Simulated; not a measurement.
# Tb3Ni9, a composed functional: a self-consistent calculation at fixed positions

Program: an electronic-structure code (development build), plane waves with its own PAW datasets. The cell is a known structure type with other elements put in, then strained and with its atoms displaced. It was generated, and needn't be a real material.

## Input

Lengths are in Å, energies in eV and positions fractional. Keys for the starting density, mixing and convergence are left out.

```yaml
crystal:
  lattice:
    - [2.586099, 4.496337, 0.006013]
    - [-2.455418, 4.420889, -0.01775]
    - [-0.005583, -2.983236, 8.283183]
  atoms:
    - { symbol: Tb, position: [0.150946, 0.130732, 0.412398] }
    - { symbol: Tb, position: [0.826097, 0.862439, 0.551872] }
    - { symbol: Ni, position: [0.567259, 0.125857, 0.253908] }
    - { symbol: Ni, position: [0.647636, 0.568219, 0.248096] }
    - { symbol: Ni, position: [0.053695, 0.550582, 0.231265] }
    - { symbol: Ni, position: [0.397368, 0.932581, 0.745331] }
    - { symbol: Ni, position: [0.896066, 0.417289, 0.726679] }
    - { symbol: Ni, position: [0.39367, 0.35848, 0.760556] }
    - { symbol: Ni, position: [0.377476, 0.288206, 0.005722] }
    - { symbol: Ni, position: [0.684637, 0.653862, 0.995933] }
    - { symbol: Tb, position: [0.994192, 0.039205, 0.000895] }
    - { symbol: Ni, position: [0.445362, 0.564118, 0.513083] }
kpoints:
  mp_grid: { grid: [4, 4, 2], shift: [0.5, 0.5, 0.0] }
magnetization:
  spin_polarized: false
scf:
  occupations: { method: fermi_dirac }
  lower_state_search: standard
hamiltonian:
  pseudopotentials: { kind: paw }
  xc: { exchange: r2scan, correlation: pbe }
basis:
  ecutwfc: 500
```

## Result

- Free energy: -82452.8563 eV per cell, -6871.0714 eV per atom (its zero depends on the PAW datasets)
- Energy extrapolated to zero smearing: -82452.6123 eV per cell
- Valence electrons: 219
- k-points at the start of the run: 16
- Spin: not polarised

Electrons near each atom are the smooth valence density's integral over a sphere (radii in Å: Tb 1.40, Ni 1.38). The spheres may overlap, only waves up to 11 Å⁻¹ are summed, and the values aren't ionic charges.

| Atom | Electrons |
|---|---|
| Tb 1 | 16.94 |
| Tb 2 | 16.88 |
| Ni 3 | 17.73 |
| Ni 4 | 17.92 |
| Ni 5 | 17.94 |
| Ni 6 | 17.94 |
| Ni 7 | 17.64 |
| Ni 8 | 17.79 |
| Ni 9 | 17.70 |
| Ni 10 | 17.62 |
| Tb 11 | 16.78 |
| Ni 12 | 17.71 |

Long-wave Fourier components of the smooth valence density, as its integral over the cell times exp(-iG·r), in electrons:

| h k l | d, Å | Re | Im |
|---|---|---|---|
| 0 0 1 | 8.279 | 3.23 | -2.52 |
| 1 1 -1 | 4.389 | -20.4 | -0.58 |
| 1 0 0 | 4.380 | -23.9 | 4.02 |
| 0 1 0 | 4.261 | -21.0 | -12.5 |
| 1 1 0 | 4.191 | -22.5 | -8.05 |
| 1 0 -1 | 4.175 | -14.9 | 11.4 |
| 0 0 2 | 4.139 | -13.4 | -5.49 |
| 0 1 -1 | 4.103 | -5.95 | -17.5 |
| 1 1 -2 | 3.626 | 18.3 | 0.83 |
| 1 0 1 | 3.626 | 10.5 | -1.79 |
| 0 1 1 | 3.537 | 0.83 | -6.13 |
| 1 1 1 | 3.313 | -0.32 | 3.74 |
| 1 0 -2 | 3.301 | -4.43 | 1.59 |
| 0 1 -2 | 3.280 | 7.16 | 5.52 |

This state isn't known to be the ground state.
